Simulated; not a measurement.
# Ni2Ga4Nd2, PBE +U: a self-consistent calculation at fixed positions

Program: an electronic-structure code (development build), plane waves with its own PAW datasets. The cell matches entry 1523732 of the Crystallography Open Database, at 1.007 times its volume per atom.

## Input

Lengths are in Å, energies in eV and positions fractional. Keys for the starting density, mixing and convergence are left out.

```yaml
crystal:
  lattice:
    - [2.10087534, 8.8024271, 0.0]
    - [2.10087534, -8.8024271, 0.0]
    - [0.0, 0.0, -4.14261344]
  atoms:
    - { symbol: Ni, position: [0.416, 0.584, 0.5], spin: 2.0 }
    - { symbol: Ni, position: [0.584, 0.416, 0.5], spin: 2.0 }
    - { symbol: Ga, position: [0.0, 0.0, 0.5] }
    - { symbol: Nd, position: [0.136, 0.864, 0.0], spin: 3.0 }
    - { symbol: Nd, position: [0.864, 0.136, 0.0], spin: 3.0 }
    - { symbol: Ga, position: [0.288, 0.712, 0.5] }
    - { symbol: Ga, position: [0.712, 0.288, 0.5] }
    - { symbol: Ga, position: [0.5, 0.5, 0.0] }
kpoints:
  mp_grid: { grid: [5, 5, 4], shift: [0.5, 0.5, 0.0] }
magnetization:
  spin_polarized: true
scf:
  occupations: { method: gaussian, width: 0.0258 }
hamiltonian:
  pseudopotentials: { kind: paw }
  xc: pbe
  hubbard:
    projectors: all-electron-ortho-atomic
    sites:
      - { species: Nd, l: f, u_eff: 3.43 }
      - { species: Ni, l: d, u_eff: 2.26 }
basis:
  ecutwfc: 420
```

## Result

- Free energy: -41474.6317 eV per cell, -5184.3290 eV per atom (its zero depends on the PAW datasets)
- Energy extrapolated to zero smearing: -41474.6313 eV per cell
- Valence electrons: 116
- k-points at the start of the run: 51 (the crystal's symmetry wasn't imposed)
- Spin: collinear
- Total spin moment of the cell: about 6.5 μB

Electrons near each atom are the smooth valence density's integral over a sphere (radii in Å: Ni 1.38, Ga 1.40, Nd 1.40). The spheres may overlap, only waves up to 11 Å⁻¹ are summed, and the values aren't ionic charges. The spin moments are the program's own, from other spheres that don't overlap.

| Atom | Electrons | Spin moment, μB |
|---|---|---|
| Ni 1 | 17.85 | 0.02 |
| Ni 2 | 17.85 | 0.02 |
| Ga 3 | 12.21 | -0.01 |
| Nd 4 | 11.50 | 3.06 |
| Nd 5 | 11.50 | 3.06 |
| Ga 6 | 12.31 | -0.01 |
| Ga 7 | 12.31 | -0.01 |
| Ga 8 | 12.23 | 0.01 |

Long-wave Fourier components of the smooth valence density, as its integral over the cell times exp(-iG·r), in electrons:

| h k l | d, Å | Re | Im |
|---|---|---|---|
| 1 -1 0 | 8.802 | 16.4 | 0.00 |
| 2 -2 0 | 4.401 | -0.44 | 0.00 |
| 0 0 1 | 4.143 | -34.1 | 0.00 |
| 0 1 0 | 4.087 | -19.9 | 0.00 |
| 1 0 0 | 4.087 | -19.9 | 0.00 |
| 1 -1 1 | 3.748 | 1.01 | 0.00 |
| 1 -1 -1 | 3.748 | 1.01 | 0.00 |
| 1 -2 0 | 3.416 | 0.61 | 0.00 |
| 2 -1 0 | 3.416 | 0.61 | 0.00 |
| 2 -2 1 | 3.017 | -8.88 | 0.00 |
| 2 -2 -1 | 3.017 | -8.88 | 0.00 |
| 3 -3 0 | 2.934 | -6.61 | 0.00 |
| 0 1 1 | 2.909 | 17.7 | 0.00 |
| 0 1 -1 | 2.909 | 17.7 | 0.00 |

This state isn't known to be the ground state. An open f shell has many self-consistent states, and a run often ends in a higher one.
